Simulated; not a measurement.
# Pt4Bi8, r2SCAN: a self-consistent calculation at fixed positions

Program: an electronic-structure code (development build), plane waves with its own PAW datasets. The cell is a known structure type with other elements put in, at an estimated volume. It was generated, and needn't be a real material.

## Input

Lengths are in Å, energies in eV and positions fractional. Keys for the starting density, mixing and convergence are left out.

```yaml
crystal:
  lattice:
    - [6.736588, 0.0, 0.0]
    - [0.0, 6.736588, 0.0]
    - [0.0, 0.0, 6.736588]
  atoms:
    - { symbol: Pt, position: [0.0, 0.0, 0.0] }
    - { symbol: Pt, position: [0.5, 0.0, 0.5] }
    - { symbol: Pt, position: [0.5, 0.5, 0.0] }
    - { symbol: Pt, position: [0.0, 0.5, 0.5] }
    - { symbol: Bi, position: [0.371, 0.371, 0.371] }
    - { symbol: Bi, position: [0.129, 0.629, 0.871] }
    - { symbol: Bi, position: [0.871, 0.129, 0.629] }
    - { symbol: Bi, position: [0.629, 0.871, 0.129] }
    - { symbol: Bi, position: [0.629, 0.629, 0.629] }
    - { symbol: Bi, position: [0.871, 0.371, 0.129] }
    - { symbol: Bi, position: [0.129, 0.871, 0.371] }
    - { symbol: Bi, position: [0.371, 0.129, 0.871] }
kpoints:
  mp_grid: { grid: [3, 3, 3], shift: [0.0, 0.0, 0.0] }
magnetization:
  spin_polarized: false
scf:
  occupations: { method: fermi_dirac }
  lower_state_search: "off"
hamiltonian:
  pseudopotentials: { kind: paw }
  xc: r2scan
basis:
  ecutwfc: 500
```

## Result

- Free energy: -149438.6337 eV per cell, -12453.2195 eV per atom (its zero depends on the PAW datasets)
- Energy extrapolated to zero smearing: -149438.5604 eV per cell
- Valence electrons: 192
- k-points at the start of the run: 4
- Spin: not polarised

Electrons near each atom are the smooth valence density's integral over a sphere (radii in Å: Pt 1.40, Bi 1.40). The spheres may overlap, only waves up to 11 Å⁻¹ are summed, and the values aren't ionic charges.

| Atom | Electrons |
|---|---|
| Pt 1 | 17.07 |
| Pt 2 | 17.07 |
| Pt 3 | 17.07 |
| Pt 4 | 17.07 |
| Bi 5 | 12.89 |
| Bi 6 | 12.89 |
| Bi 7 | 12.89 |
| Bi 8 | 12.89 |
| Bi 9 | 12.89 |
| Bi 10 | 12.89 |
| Bi 11 | 12.89 |
| Bi 12 | 12.89 |

Long-wave Fourier components of the smooth valence density, as its integral over the cell times exp(-iG·r), in electrons:

| h k l | d, Å | Re | Im |
|---|---|---|---|
| 1 1 1 | 3.889 | 26.9 | 0.00 |
| 1 1 -1 | 3.889 | 26.9 | 0.00 |
| 1 -1 1 | 3.889 | 26.9 | 0.00 |
| 1 -1 -1 | 3.889 | 26.9 | 0.00 |
| 0 0 2 | 3.368 | 44.7 | 0.00 |
| 0 2 0 | 3.368 | 44.7 | 0.00 |
| 2 0 0 | 3.368 | 44.7 | 0.00 |
| 0 2 1 | 3.013 | 45.8 | 0.00 |
| 0 2 -1 | 3.013 | -45.8 | 0.00 |
| 1 0 2 | 3.013 | 45.8 | 0.00 |
| 1 0 -2 | 3.013 | -45.8 | 0.00 |
| 2 1 0 | 3.013 | 45.8 | 0.00 |
| 2 -1 0 | 3.013 | -45.8 | 0.00 |
| 1 1 2 | 2.750 | -28.4 | 0.00 |

This state isn't known to be the ground state.
